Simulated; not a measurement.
# NiTiSb2, ωPBEh: a self-consistent calculation at fixed positions

Program: an electronic-structure code (development build), plane waves with its own PAW datasets. The cell is a known structure type with other elements put in, at an estimated volume. It was generated, and needn't be a real material.

## Input

Lengths are in Å, energies in eV and positions fractional. Keys for the starting density, mixing and convergence are left out.

```yaml
crystal:
  lattice:
    - [4.03648465, 0.0, 0.0]
    - [-2.01824233, 3.4956996, 0.0]
    - [0.0, 0.0, 5.11978918]
  atoms:
    - { symbol: Ni, position: [0.0, 0.0, 0.0], spin: 2.0 }
    - { symbol: Ti, position: [0.0, 0.0, 0.5], spin: 1.0 }
    - { symbol: Sb, position: [0.33333, 0.66667, 0.2703], spin: 0.0 }
    - { symbol: Sb, position: [0.66667, 0.33333, 0.7297], spin: 0.0 }
kpoints:
  mp_grid: { grid: [5, 5, 4], shift: [0, 0, 0] }
magnetization:
  spin_polarized: true
scf:
  occupations: { method: fermi_dirac }
hamiltonian:
  pseudopotentials: { kind: paw }
  xc: wpbeh
basis:
  ecutwfc: 420
```

## Result

- Free energy: -21309.2670 eV per cell, -5327.3168 eV per atom (its zero depends on the PAW datasets)
- Energy extrapolated to zero smearing: -21309.2382 eV per cell
- Valence electrons: 60
- k-points at the start of the run: 17
- Spin: collinear
- Total spin moment of the cell: about 0.9 μB

Electrons near each atom are the smooth valence density's integral over a sphere (radii in Å: Ni 1.38, Ti 1.40, Sb 1.40). The spheres may overlap, only waves up to 11 Å⁻¹ are summed, and the values aren't ionic charges. The spin moments are the program's own, from other spheres that don't overlap.

| Atom | Electrons | Spin moment, μB |
|---|---|---|
| Ni 1 | 17.75 | 0.71 |
| Ti 2 | 11.41 | 0.17 |
| Sb 3 | 13.39 | 0.01 |
| Sb 4 | 13.39 | 0.01 |

Long-wave Fourier components of the smooth valence density, as its integral over the cell times exp(-iG·r), in electrons:

| h k l | d, Å | Re | Im |
|---|---|---|---|
| 0 0 1 | 5.120 | 3.26 | 0.00 |
| 1 0 0 | 3.496 | 12.8 | 0.00 |
| 0 1 0 | 3.496 | 12.8 | 0.00 |
| 1 -1 0 | 3.496 | 12.8 | 0.00 |
| 0 1 1 | 2.887 | 22.2 | 0.00 |
| 0 1 -1 | 2.887 | -7.30 | 0.00 |
| 1 0 1 | 2.887 | -7.32 | 0.00 |
| 1 0 -1 | 2.887 | 22.2 | 0.00 |
| 1 -1 1 | 2.887 | 22.2 | 0.00 |
| 1 -1 -1 | 2.887 | -7.30 | 0.00 |
| 0 0 2 | 2.560 | 3.77 | 0.00 |
| 0 1 2 | 2.065 | 18.9 | 0.00 |
| 0 1 -2 | 2.065 | 24.3 | 0.00 |
| 1 0 2 | 2.065 | 24.3 | 0.00 |

This state isn't known to be the ground state.
